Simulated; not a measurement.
# IrK2C4, PBEsol: a self-consistent calculation at fixed positions

Program: an electronic-structure code (development build), plane waves with its own PAW datasets. The cell is a known structure type with other elements put in, at an estimated volume. It was generated, and needn't be a real material.

## Input

Lengths are in Å, energies in eV and positions fractional. Keys for the starting density, mixing and convergence are left out.

```yaml
crystal:
  lattice:
    - [0.0, 4.037379, 0.0]
    - [4.037379, 0.0, 0.0]
    - [2.018689, 2.018689, -6.798203]
  atoms:
    - { symbol: Ir, position: [0.0, 0.0, 0.0] }
    - { symbol: K, position: [0.3513, 0.3513, 0.2974] }
    - { symbol: K, position: [0.6487, 0.6487, 0.7026] }
    - { symbol: C, position: [0.1472, 0.1472, 0.7056] }
    - { symbol: C, position: [0.8528, 0.8528, 0.2944] }
    - { symbol: C, position: [0.5, 0.0, 0.0] }
    - { symbol: C, position: [0.0, 0.5, 0.0] }
kpoints:
  mp_grid: { grid: [5, 5, 3], shift: [0.5, 0.5, 0.5] }
magnetization:
  spin_polarized: false
scf:
  occupations: { method: fermi_dirac, width: 0.1196 }
  lower_state_search: "off"
hamiltonian:
  pseudopotentials: { kind: paw }
  xc: pbesol
total_charge: 2
basis:
  ecutwfc: 420
```

## Result

- Free energy: -15819.3084 eV per cell, -2259.9012 eV per atom (its zero depends on the PAW datasets)
- Energy extrapolated to zero smearing: -15819.1798 eV per cell
- Valence electrons: 49
- k-points at the start of the run: 24
- Spin: not polarised

Electrons near each atom are the smooth valence density's integral over a sphere (radii in Å: Ir 1.40, K 1.40, C 1.06). The spheres may overlap, only waves up to 11 Å⁻¹ are summed, and the values aren't ionic charges.

| Atom | Electrons |
|---|---|
| Ir 1 | 16.62 |
| K 2 | 7.86 |
| K 3 | 7.86 |
| C 4 | 3.18 |
| C 5 | 3.18 |
| C 6 | 3.44 |
| C 7 | 3.44 |

Long-wave Fourier components of the smooth valence density, as its integral over the cell times exp(-iG·r), in electrons:

| h k l | d, Å | Re | Im |
|---|---|---|---|
| 0 0 1 | 6.798 | 15.5 | 0.00 |
| 0 1 0 | 3.870 | 7.90 | 0.00 |
| 1 0 0 | 3.870 | 7.90 | 0.00 |
| 0 1 1 | 3.870 | 7.90 | 0.00 |
| 1 0 1 | 3.870 | 7.90 | 0.00 |
| 0 0 2 | 3.399 | 2.52 | 0.00 |
| 0 1 2 | 3.015 | 15.3 | 0.00 |
| 0 1 -1 | 3.015 | 15.3 | 0.00 |
| 1 0 2 | 3.015 | 15.3 | 0.00 |
| 1 0 -1 | 3.015 | 15.3 | 0.00 |
| 1 1 1 | 2.855 | 19.0 | 0.00 |
| 1 -1 0 | 2.855 | 19.0 | 0.00 |
| 1 1 0 | 2.632 | 1.12 | 0.00 |
| 1 1 2 | 2.632 | 1.12 | 0.00 |

This state isn't known to be the ground state.
